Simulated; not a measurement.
# Bi2P2O7, a composed functional: a self-consistent calculation at fixed positions

Program: an electronic-structure code (development build), plane waves with its own PAW datasets. The cell is a crystal's, with a point defect. It was generated, and needn't be a real material.

## Input

Lengths are in Å, energies in eV and positions fractional. Keys for the starting density, mixing and convergence are left out.

```yaml
crystal:
  lattice:
    - [4.913985, -0.08348, -0.032747]
    - [-0.121219, 7.089184, 0.028068]
    - [-0.547827, 0.027348, 4.659762]
  atoms:
    - { symbol: Bi, position: [0.156214, 0.244858, 0.16696] }
    - { symbol: Bi, position: [0.84554, 0.752037, 0.829238] }
    - { symbol: P, position: [0.366836, 0.752323, 0.293061] }
    - { symbol: P, position: [0.649913, 0.257625, 0.703828] }
    - { symbol: O, position: [0.674641, 0.745982, 0.233069] }
    - { symbol: O, position: [0.314482, 0.243092, 0.77253] }
    - { symbol: O, position: [0.5999, 0.249629, 0.362412] }
    - { symbol: O, position: [0.409277, 0.741174, 0.632524] }
    - { symbol: O, position: [0.221692, 0.57419, 0.180929] }
    - { symbol: O, position: [0.777018, 0.075041, 0.813401] }
    - { symbol: O, position: [0.202164, 0.922675, 0.162919] }
kpoints:
  mp_grid: { grid: [4, 3, 4], shift: [0.5, 0.0, 0.5] }
magnetization:
  spin_polarized: false
scf:
  occupations: { method: fermi_dirac }
  lower_state_search: "off"
hamiltonian:
  pseudopotentials: { kind: paw }
  xc: { exchange: rpw86, correlation: pbe }
basis:
  ecutwfc: 420
```

## Result

- Free energy: -30514.7846 eV per cell, -2774.0713 eV per atom (its zero depends on the PAW datasets)
- Energy extrapolated to zero smearing: -30514.7846 eV per cell
- Valence electrons: 82
- k-points at the start of the run: 24
- Spin: not polarised

Electrons near each atom are the smooth valence density's integral over a sphere (radii in Å: Bi 1.40, P 1.39, O 0.95). The spheres may overlap, only waves up to 11 Å⁻¹ are summed, and the values aren't ionic charges.

| Atom | Electrons |
|---|---|
| Bi 1 | 12.66 |
| Bi 2 | 12.58 |
| P 3 | 9.51 |
| P 4 | 7.50 |
| O 5 | 5.88 |
| O 6 | 5.77 |
| O 7 | 5.83 |
| O 8 | 5.86 |
| O 9 | 5.95 |
| O 10 | 5.92 |
| O 11 | 5.89 |

Long-wave Fourier components of the smooth valence density, as its integral over the cell times exp(-iG·r), in electrons:

| h k l | d, Å | Re | Im |
|---|---|---|---|
| 0 1 0 | 7.086 | 5.24 | 2.49 |
| 1 0 0 | 4.875 | -1.53 | -4.84 |
| 0 0 1 | 4.656 | 10.3 | -4.38 |
| 1 -1 0 | 4.079 | 10.9 | 4.09 |
| 1 1 0 | 3.956 | -7.13 | 4.30 |
| 0 1 1 | 3.905 | -0.96 | 5.05 |
| 0 1 -1 | 3.878 | 6.19 | -3.39 |
| 1 0 -1 | 3.595 | 28.4 | -2.39 |
| 0 2 0 | 3.543 | -33.2 | -5.10 |
| 1 -1 -1 | 3.246 | 5.99 | -1.66 |
| 1 0 1 | 3.177 | -3.31 | -3.61 |
| 1 1 -1 | 3.168 | 2.10 | 3.22 |
| 1 -1 1 | 2.917 | 11.7 | 2.53 |
| 1 -2 0 | 2.912 | 3.52 | -2.82 |

This state isn't known to be the ground state.
